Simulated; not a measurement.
# N2H8F2, r2SCAN: a self-consistent calculation at fixed positions

Program: an electronic-structure code (development build), plane waves with its own PAW datasets. The cell matches entry 2107259 of the Crystallography Open Database, at 1.049 times its volume per atom.

## Input

Lengths are in Å, energies in eV and positions fractional. Keys for the starting density, mixing and convergence are left out.

```yaml
crystal:
  lattice:
    - [4.507776, 0.0, 0.0]
    - [-2.253888, 3.90385, 0.0]
    - [0.0, 0.0, 7.273819]
  atoms:
    - { symbol: "N", position: [0.3333, 0.6667, 0.3735] }
    - { symbol: "N", position: [0.6666, 0.3333, 0.8735] }
    - { symbol: H, position: [0.3333, 0.6667, 0.2308] }
    - { symbol: H, position: [0.6666, 0.3333, 0.7308] }
    - { symbol: H, position: [0.4583, 0.5417, 0.4214] }
    - { symbol: H, position: [0.9166, 0.4583, 0.9214] }
    - { symbol: H, position: [0.4583, 0.9166, 0.4214] }
    - { symbol: H, position: [0.5417, 0.4583, 0.9214] }
    - { symbol: H, position: [0.0834, 0.5417, 0.4214] }
    - { symbol: H, position: [0.5417, 0.0834, 0.9214] }
    - { symbol: F, position: [0.3333, 0.6667, 0.0] }
    - { symbol: F, position: [0.6666, 0.3333, 0.5] }
kpoints:
  mp_grid: { grid: [5, 5, 3], shift: [0.0, 0.0, 0.0] }
magnetization:
  spin_polarized: false
scf:
  occupations: { method: fermi_dirac, width: 0.0817 }
  lower_state_search: "off"
hamiltonian:
  pseudopotentials: { kind: paw }
  xc: r2scan
basis:
  ecutwfc: 500
```

## Result

- Free energy: -2522.0624 eV per cell, -210.1719 eV per atom (its zero depends on the PAW datasets)
- Energy extrapolated to zero smearing: -2522.0624 eV per cell
- Valence electrons: 32
- k-points at the start of the run: 24
- Spin: not polarised

Electrons near each atom are the smooth valence density's integral over a sphere (radii in Å: N 1.02, H 0.66, F 0.96). The spheres may overlap, only waves up to 11 Å⁻¹ are summed, and the values aren't ionic charges.

| Atom | Electrons |
|---|---|
| N 1 | 5.68 |
| N 2 | 5.68 |
| H 3 | 0.91 |
| H 4 | 0.91 |
| H 5 | 0.91 |
| H 6 | 0.91 |
| H 7 | 0.91 |
| H 8 | 0.91 |
| H 9 | 0.91 |
| H 10 | 0.91 |
| F 11 | 6.72 |
| F 12 | 6.72 |

Long-wave Fourier components of the smooth valence density, as its integral over the cell times exp(-iG·r), in electrons:

| h k l | d, Å | Re | Im |
|---|---|---|---|
| 0 1 0 | 3.904 | -12.4 | 0.00 |
| 1 0 0 | 3.904 | -12.4 | 0.00 |
| 1 -1 0 | 3.904 | -12.4 | 0.00 |
| 0 0 2 | 3.637 | 12.9 | 10.7 |
| 0 1 1 | 3.440 | 6.36 | 4.69 |
| 0 1 -1 | 3.440 | -6.36 | 4.69 |
| 1 0 1 | 3.440 | -6.35 | -4.69 |
| 1 0 -1 | 3.440 | 6.36 | -4.69 |
| 1 -1 1 | 3.440 | 6.35 | 4.69 |
| 1 -1 -1 | 3.440 | -6.36 | 4.69 |
| 0 1 2 | 2.661 | -5.18 | -3.95 |
| 0 1 -2 | 2.661 | -5.18 | 3.95 |
| 1 0 2 | 2.661 | -5.18 | -3.95 |
| 1 0 -2 | 2.661 | -5.18 | 3.95 |

This state isn't known to be the ground state.
